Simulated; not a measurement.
# EuAu, r2SCAN: a self-consistent calculation at fixed positions

Program: an electronic-structure code (development build), plane waves with its own PAW datasets. The cell is a known structure type with other elements put in, then strained and with its atoms displaced. It was generated, and needn't be a real material.

## Input

Lengths are in Å, energies in eV and positions fractional. Keys for the starting density, mixing and convergence are left out.

```yaml
crystal:
  lattice:
    - [3.646684, 0.026381, 7.4e-05]
    - [0.026381, 3.688797, 0.018871]
    - [7.4e-05, 0.018871, 3.677269]
  atoms:
    - { symbol: Eu, position: [0.014063, 0.021079, 0.000548] }
    - { symbol: Au, position: [0.46669, 0.558881, 0.52093] }
kpoints:
  mp_grid: { grid: [5, 5, 5], shift: [0.5, 0.5, 0.5] }
magnetization:
  spin_polarized: false
scf:
  occupations: { method: fermi_dirac }
  lower_state_search: standard
hamiltonian:
  pseudopotentials: { kind: paw }
  xc: r2scan
basis:
  ecutwfc: 500
```

## Result

- Free energy: -21937.9333 eV per cell, -10968.9666 eV per atom (its zero depends on the PAW datasets)
- Energy extrapolated to zero smearing: -21937.8535 eV per cell
- Valence electrons: 36
- k-points at the start of the run: 63
- Spin: not polarised

Electrons near each atom are the smooth valence density's integral over a sphere (radii in Å: Eu 1.40, Au 1.40). The spheres may overlap, only waves up to 11 Å⁻¹ are summed, and the values aren't ionic charges.

| Atom | Electrons |
|---|---|
| Eu 1 | 14.75 |
| Au 2 | 17.91 |

Long-wave Fourier components of the smooth valence density, as the integral over the cell of the density times exp(-iG·r), in electrons:

| h k l | d, Å | Re | Im |
|---|---|---|---|
| 0 1 0 | 3.688 | -1.63 | 3.50 |
| 0 0 1 | 3.677 | -2.35 | 1.77 |
| 1 0 0 | 3.646 | -2.20 | -3.85 |
| 0 1 1 | 2.618 | 17.3 | -6.06 |
| 1 1 0 | 2.612 | 18.3 | -3.47 |
| 0 1 -1 | 2.591 | 18.1 | -3.46 |
| 1 0 -1 | 2.589 | 17.8 | 2.68 |
| 1 0 1 | 2.589 | 18.3 | 0.02 |
| 1 -1 0 | 2.575 | 16.6 | 5.87 |
| 1 1 1 | 2.137 | -0.96 | 0.76 |
| 1 1 -1 | 2.122 | -1.26 | -1.19 |
| 1 -1 -1 | 2.116 | 0.76 | -4.67 |
| 1 -1 1 | 2.102 | -0.34 | -3.01 |
| 0 2 0 | 1.844 | 9.39 | -5.44 |

This state isn't known to be the ground state. Spin polarisation was switched off, and a magnetic state may lie much lower.
